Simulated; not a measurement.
# Sr2MoNiO6, r2SCAN: a self-consistent calculation at fixed positions

Program: an electronic-structure code (development build), plane waves with its own PAW datasets. The cell is a known structure type with other elements put in, at an estimated volume. It was generated, and needn't be a real material.

## Input

Lengths are in Å, energies in eV and positions fractional. Keys for the starting density, mixing and convergence are left out.

```yaml
crystal:
  lattice:
    - [-0.00144859, 5.52712819, 0.0]
    - [5.52580819, 0.0, 0.0]
    - [2.76286492, 2.76205122, -3.93125953]
  atoms:
    - { symbol: Sr, position: [0.25154, 0.7515, 0.4998] }
    - { symbol: Sr, position: [0.74846, 0.2485, 0.5002] }
    - { symbol: Mo, position: [0.0, 0.0, 0.0], spin: 2.0 }
    - { symbol: Ni, position: [0.5, 0.5, 0.0], spin: -2.0 }
    - { symbol: O, position: [0.23148, 0.2408, 0.50606] }
    - { symbol: O, position: [0.76852, 0.7592, 0.49394] }
    - { symbol: O, position: [0.2188, 0.25862, 0.01536] }
    - { symbol: O, position: [0.7812, 0.74138, 0.98464] }
    - { symbol: O, position: [0.26686, 0.77728, 0.0164] }
    - { symbol: O, position: [0.73314, 0.22272, 0.9836] }
kpoints:
  mp_grid: { grid: [4, 4, 5], shift: [0.5, 0.5, 0.0] }
magnetization:
  spin_polarized: true
scf:
  occupations: { method: cold, width: 0.0184 }
hamiltonian:
  pseudopotentials: { kind: paw }
  xc: r2scan
basis:
  ecutwfc: 500
```

## Result

- Free energy: -21343.9772 eV per cell, -2134.3977 eV per atom (its zero depends on the PAW datasets)
- Energy extrapolated to zero smearing: -21343.9772 eV per cell
- Valence electrons: 88
- k-points at the start of the run: 40
- Spin: collinear
- Total spin moment of the cell: about -2.0 μB

Electrons near each atom are the smooth valence density's integral over a sphere (radii in Å: Sr 1.40, Mo 1.40, Ni 1.38, O 0.95). The spheres may overlap, only waves up to 11 Å⁻¹ are summed, and the values aren't ionic charges. The spin moments are the program's own, from other spheres that don't overlap.

| Atom | Electrons | Spin moment, μB |
|---|---|---|
| Sr 1 | 8.04 | 0.00 |
| Sr 2 | 8.04 | 0.00 |
| Mo 3 | 13.60 | -0.03 |
| Ni 4 | 18.02 | -1.64 |
| O 5 | 5.76 | -0.05 |
| O 6 | 5.76 | -0.05 |
| O 7 | 5.77 | -0.05 |
| O 8 | 5.77 | -0.05 |
| O 9 | 5.77 | -0.05 |
| O 10 | 5.77 | -0.05 |

Long-wave Fourier components of the smooth valence density, as its integral over the cell times exp(-iG·r), in electrons:

| h k l | d, Å | Re | Im |
|---|---|---|---|
| 1 0 0 | 4.522 | -3.25 | 0.00 |
| 0 1 1 | 4.521 | -4.36 | 0.00 |
| 1 0 1 | 4.521 | -7.25 | 0.00 |
| 0 1 0 | 4.521 | -3.33 | 0.00 |
| 0 0 1 | 3.931 | 22.3 | 0.00 |
| 1 -1 0 | 3.908 | 22.1 | 0.00 |
| 1 1 1 | 3.907 | 21.6 | 0.00 |
| 1 -1 -1 | 2.772 | 19.2 | 0.00 |
| 1 1 0 | 2.772 | 19.5 | 0.00 |
| 1 -1 1 | 2.771 | 19.4 | 0.00 |
| 1 1 2 | 2.771 | 18.6 | 0.00 |
| 2 0 1 | 2.764 | 20.2 | 0.00 |
| 0 2 1 | 2.763 | 20.5 | 0.00 |
| 1 0 -1 | 2.369 | -5.19 | 0.00 |

This state isn't known to be the ground state.
